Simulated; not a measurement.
# Hf, a composed functional: a self-consistent calculation at fixed positions

Program: an electronic-structure code (development build), plane waves with its own PAW datasets. The system is an isolated atom, molecule or cluster in a periodic box.

## Input

Lengths are in Å, energies in eV and positions fractional. Keys for the starting density, mixing and convergence are left out.

```yaml
crystal:
  lattice:
    - [9.273871, 0.0, 0.0]
    - [0.0, 9.963481, 0.0]
    - [0.0, 0.0, 9.365483]
  atoms:
    - { symbol: Hf, position: [0.5, 0.5, 0.5], spin: 2.0 }
kpoints:
  mp_grid: { grid: [1, 1, 1], shift: [0.0, 0.0, 0.0] }
magnetization:
  spin_polarized: true
scf:
  occupations: { method: fermi_dirac, width: 0.0107 }
hamiltonian:
  pseudopotentials: { kind: paw }
  xc: { exchange: r2scan, correlation: pbe }
basis:
  ecutwfc: 500
```

## Result

- Free energy: -15724.1918 eV per cell, -15724.1918 eV per atom (its zero depends on the PAW datasets)
- Energy extrapolated to zero smearing: -15724.1918 eV per cell
- Valence electrons: 26
- k-points at the start of the run: 1
- Spin: collinear
- Total spin moment of the cell: about 2.0 μB

Electrons near each atom are the smooth valence density's integral over a sphere (radii in Å: Hf 1.40). The spheres may overlap, only waves up to 11 Å⁻¹ are summed, and the values aren't ionic charges. The spin moments are the program's own, from other spheres that don't overlap.

| Atom | Electrons | Spin moment, μB |
|---|---|---|
| Hf 1 | 23.68 | 2.00 |

Long-wave Fourier components of the smooth valence density, as its integral over the cell times exp(-iG·r), in electrons:

| h k l | d, Å | Re | Im |
|---|---|---|---|
| 0 1 0 | 9.963 | -24.8 | 0.00 |
| 0 0 1 | 9.366 | -24.6 | 0.00 |
| 1 0 0 | 9.274 | -24.6 | 0.00 |
| 0 1 1 | 6.824 | 23.5 | 0.00 |
| 0 1 -1 | 6.824 | 23.5 | 0.00 |
| 1 1 0 | 6.788 | 23.5 | 0.00 |
| 1 -1 0 | 6.788 | 23.5 | 0.00 |
| 1 0 1 | 6.590 | 23.4 | 0.00 |
| 1 0 -1 | 6.590 | 23.4 | 0.00 |
| 1 1 1 | 5.496 | -22.4 | 0.00 |
| 1 1 -1 | 5.496 | -22.4 | 0.00 |
| 1 -1 1 | 5.496 | -22.4 | 0.00 |
| 1 -1 -1 | 5.496 | -22.4 | 0.00 |
| 0 2 0 | 4.982 | 21.9 | 0.00 |

This state isn't known to be the ground state.
